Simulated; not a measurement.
# Ba2CaOsO6, r2SCANh: a self-consistent calculation at fixed positions

Program: an electronic-structure code (development build), plane waves with its own PAW datasets. The cell is strained, with displaced atoms. It was generated, and needn't be a real material.

## Input

Lengths are in Å, energies in eV and positions fractional. Keys for the starting density, mixing and convergence are left out.

```yaml
crystal:
  lattice:
    - [-0.01503, 4.223307, 4.197507]
    - [4.176605, 0.03175, 4.150726]
    - [4.253061, 4.252983, -0.044706]
  atoms:
    - { symbol: Ba, position: [0.219963, 0.293514, 0.262481] }
    - { symbol: Ba, position: [0.750041, 0.804028, 0.710582] }
    - { symbol: Ca, position: [0.496671, 0.505033, 0.482542] }
    - { symbol: Os, position: [0.995489, 0.039595, 0.969094] }
    - { symbol: O, position: [0.747302, 0.26293, 0.209248] }
    - { symbol: O, position: [0.259854, 0.715199, 0.227361] }
    - { symbol: O, position: [0.225374, 0.783685, 0.786307] }
    - { symbol: O, position: [0.786051, 0.236137, 0.763297] }
    - { symbol: O, position: [0.242477, 0.227349, 0.773039] }
    - { symbol: O, position: [0.77086, 0.772029, 0.184284] }
kpoints:
  mp_grid: { grid: [2, 2, 2], shift: [0, 0, 0] }
magnetization:
  spin_polarized: false
scf:
  occupations: { method: fermi_dirac, width: 0.1253 }
hamiltonian:
  pseudopotentials: { kind: paw }
  xc: r2scanh
basis:
  ecutwfc: 500
```

## Result

The hybrid ran on the mesh above. Its free energy and density were then corrected to a 4×4×4 mesh, by adding the change that an r2SCAN run showed between the two meshes.

- Free energy: -28564.0998 eV per cell, -2856.4100 eV per atom (its zero depends on the PAW datasets)
- Valence electrons: 82
- k-points at the start of the run: 8
- Spin: not polarised

Electrons near each atom are the smooth valence density's integral over a sphere (radii in Å: Ba 1.40, Ca 1.40, Os 1.40, O 0.95). The spheres may overlap, only waves up to 11 Å⁻¹ are summed, and the values aren't ionic charges.

| Atom | Electrons |
|---|---|
| Ba 1 | 7.37 |
| Ba 2 | 7.33 |
| Ca 3 | 8.85 |
| Os 4 | 15.91 |
| O 5 | 5.72 |
| O 6 | 5.69 |
| O 7 | 5.75 |
| O 8 | 5.84 |
| O 9 | 5.79 |
| O 10 | 5.67 |

Long-wave Fourier components of the smooth valence density, as the integral over the cell of the density times exp(-iG·r), in electrons:

| h k l | d, Å | Re | Im |
|---|---|---|---|
| 0 0 1 | 4.923 | 9.34 | 1.55 |
| 1 0 0 | 4.878 | 8.42 | 0.12 |
| 1 1 1 | 4.854 | 9.99 | -1.23 |
| 0 1 0 | 4.806 | 6.13 | -2.89 |
| 1 0 1 | 4.222 | 17.8 | 4.71 |
| 0 1 1 | 4.221 | 18.5 | 7.05 |
| 1 1 0 | 4.196 | 18.3 | -0.38 |
| 1 0 -1 | 3.009 | 12.8 | -2.56 |
| 1 1 2 | 3.007 | 12.7 | 4.00 |
| 2 1 1 | 2.977 | 12.4 | 1.25 |
| 0 1 -1 | 2.975 | 11.1 | -8.48 |
| 1 -1 0 | 2.964 | 11.9 | 5.50 |
| 1 2 1 | 2.944 | 10.9 | -2.32 |
| 0 1 2 | 2.570 | 5.01 | 1.76 |

This state isn't known to be the ground state.
